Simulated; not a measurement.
# O8Ge2Bi4, a composed functional: a self-consistent calculation at fixed positions

Program: an electronic-structure code (development build), plane waves with its own PAW datasets. The cell is a known structure type with other elements put in, then strained and with its atoms displaced. It was generated, and needn't be a real material.

## Input

Lengths are in Å, energies in eV and positions fractional. Keys for the starting density, mixing and convergence are left out.

```yaml
crystal:
  lattice:
    - [-3.373393, 5.459011, -0.108868]
    - [3.54302, -0.012297, 5.851076]
    - [3.419449, 5.487712, 0.059699]
  atoms:
    - { symbol: O, position: [0.290336, 0.081698, 0.117568] }
    - { symbol: O, position: [0.818081, 0.103319, 0.253543] }
    - { symbol: O, position: [0.22439, 0.379592, 0.812182] }
    - { symbol: O, position: [0.185462, 0.412712, 0.303018] }
    - { symbol: O, position: [0.721085, 0.928996, 0.838558] }
    - { symbol: O, position: [0.199372, 0.923096, 0.760727] }
    - { symbol: O, position: [0.76091, 0.606194, 0.245417] }
    - { symbol: O, position: [0.796584, 0.557387, 0.715912] }
    - { symbol: Ge, position: [0.088361, 0.251044, 0.122075] }
    - { symbol: Ge, position: [0.827356, 0.72688, 0.898263] }
    - { symbol: Bi, position: [0.463332, 0.25326, 0.43874] }
    - { symbol: Bi, position: [0.823928, 0.236434, 0.784406] }
    - { symbol: Bi, position: [0.567693, 0.751108, 0.546479] }
    - { symbol: Bi, position: [0.180971, 0.727889, 0.220205] }
kpoints:
  mp_grid: { grid: [4, 3, 4], shift: [0.0, 0.0, 0.0] }
magnetization:
  spin_polarized: false
scf:
  occupations: { method: tetrahedron }
  lower_state_search: "off"
hamiltonian:
  pseudopotentials: { kind: paw }
  xc:
    exchange: { pbe: { weight: 1.0, kappa: 0.891, mu: 0.2659 } }
    correlation: lda
total_charge: 2
basis:
  ecutwfc: 420
```

## Result

- Free energy: -63659.2562 eV per cell, -4547.0897 eV per atom (its zero depends on the PAW datasets)
- Valence electrons: 134
- k-points at the start of the run: 26
- Spin: not polarised

Electrons near each atom are the smooth valence density's integral over a sphere (radii in Å: O 0.95, Ge 1.40, Bi 1.40). The spheres may overlap, only waves up to 11 Å⁻¹ are summed, and the values aren't ionic charges.

| Atom | Electrons |
|---|---|
| O 1 | 5.66 |
| O 2 | 6.27 |
| O 3 | 5.89 |
| O 4 | 5.70 |
| O 5 | 5.91 |
| O 6 | 5.66 |
| O 7 | 5.70 |
| O 8 | 5.66 |
| Ge 9 | 16.34 |
| Ge 10 | 13.81 |
| Bi 11 | 12.68 |
| Bi 12 | 12.90 |
| Bi 13 | 12.61 |
| Bi 14 | 12.71 |

Long-wave Fourier components of the smooth valence density, as its integral over the cell times exp(-iG·r), in electrons:

| h k l | d, Å | Re | Im |
|---|---|---|---|
| 0 1 0 | 5.761 | -1.73 | -2.64 |
| 1 0 1 | 5.473 | 1.26 | -3.67 |
| 0 1 1 | 5.254 | -1.77 | 1.91 |
| 1 -1 0 | 5.242 | 10.5 | 4.90 |
| 0 0 1 | 5.097 | 7.50 | -1.44 |
| 1 0 0 | 5.047 | 10.5 | 6.07 |
| 1 -1 1 | 3.987 | 4.23 | 4.19 |
| 1 1 1 | 3.949 | 0.04 | -5.83 |
| 1 -1 -1 | 3.393 | 3.30 | -0.82 |
| 1 -2 0 | 3.265 | -20.0 | -0.98 |
| 0 2 1 | 3.258 | -15.3 | 1.59 |
| 0 1 -1 | 3.146 | 13.4 | -3.23 |
| 1 1 0 | 3.125 | -16.8 | -5.31 |
| 1 1 2 | 3.119 | -45.1 | -3.99 |

This state isn't known to be the ground state.
